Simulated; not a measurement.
# B3N6LiSr4, PBE: a self-consistent calculation at fixed positions

Program: an electronic-structure code (development build), plane waves with its own PAW datasets. The cell is a slab in vacuum. It was generated, and needn't be a real material.

## Input

Lengths are in Å, energies in eV and positions fractional. Keys for the starting density, mixing and convergence are left out.

```yaml
crystal:
  lattice:
    - [6.620706, 0.0, 0.0]
    - [-2.086489, -6.314065, 0.0]
    - [0.0, 0.0, 21.12413726]
  atoms:
    - { symbol: B, position: [0.043311, 0.964775, 0.39700912] }
    - { symbol: B, position: [0.542038, 0.447649, 0.39917143] }
    - { symbol: B, position: [0.815301, 0.227593, 0.52681925] }
    - { symbol: "N", position: [0.460264, 0.552691, 0.60647947] }
    - { symbol: "N", position: [0.119272, 0.874007, 0.60435276] }
    - { symbol: "N", position: [0.140047, 0.873317, 0.44102293] }
    - { symbol: "N", position: [0.432924, 0.524633, 0.44320993] }
    - { symbol: "N", position: [0.592598, 0.022537, 0.52508548] }
    - { symbol: "N", position: [0.003954, 0.390311, 0.52541088] }
    - { symbol: Li, position: [0.292044, 0.709012, 0.52487702] }
    - { symbol: Sr, position: [0.039128, 0.461957, 0.39567412] }
    - { symbol: Sr, position: [0.298796, 0.196373, 0.52452112] }
    - { symbol: Sr, position: [0.562647, 0.956242, 0.39352053] }
    - { symbol: Sr, position: [0.801699, 0.721953, 0.51925954] }
kpoints:
  mp_grid: { grid: [3, 3, 1], shift: [0.5, 0.0, 0.0] }
magnetization:
  spin_polarized: false
scf:
  occupations: { method: fermi_dirac }
hamiltonian:
  pseudopotentials: { kind: paw }
  xc: pbe
basis:
  ecutwfc: 420
```

## Result

- Free energy: -17148.9448 eV per cell, -1224.9246 eV per atom (its zero depends on the PAW datasets)
- Energy extrapolated to zero smearing: -17148.6659 eV per cell
- Valence electrons: 82
- k-points at the start of the run: 5
- Spin: not polarised

Electrons near each atom are the smooth valence density's integral over a sphere (radii in Å: B 1.15, N 1.02, Li 1.40, Sr 1.40). The spheres may overlap, only waves up to 11 Å⁻¹ are summed, and the values aren't ionic charges.

| Atom | Electrons |
|---|---|
| B 1 | 3.21 |
| B 2 | 3.22 |
| B 3 | 3.43 |
| N 4 | 4.22 |
| N 5 | 4.26 |
| N 6 | 4.96 |
| N 7 | 4.95 |
| N 8 | 4.66 |
| N 9 | 4.93 |
| Li 10 | 2.61 |
| Sr 11 | 7.98 |
| Sr 12 | 8.06 |
| Sr 13 | 7.97 |
| Sr 14 | 8.02 |

Long-wave Fourier components of the smooth valence density, as its integral over the cell times exp(-iG·r), in electrons:

| h k l | d, Å | Re | Im |
|---|---|---|---|
| 0 0 1 | 21.124 | -72.3 | -7.36 |
| 0 0 2 | 10.562 | 48.1 | 10.1 |
| 0 0 3 | 7.041 | -20.3 | -6.62 |
| 0 1 0 | 6.314 | -0.47 | 5.59 |
| 1 0 0 | 6.286 | -0.83 | -6.58 |
| 0 1 1 | 6.050 | -0.52 | -4.41 |
| 0 1 -1 | 6.050 | 1.04 | -4.26 |
| 1 0 1 | 6.025 | 1.87 | 5.17 |
| 1 0 -1 | 6.025 | -0.78 | 5.89 |
| 0 1 2 | 5.420 | 0.79 | 0.87 |
| 0 1 -2 | 5.420 | -0.18 | 1.44 |
| 1 0 2 | 5.402 | -1.21 | -2.42 |
| 1 0 -2 | 5.402 | 1.49 | -3.15 |
| 1 -1 0 | 5.378 | -0.07 | 0.72 |

This state isn't known to be the ground state.
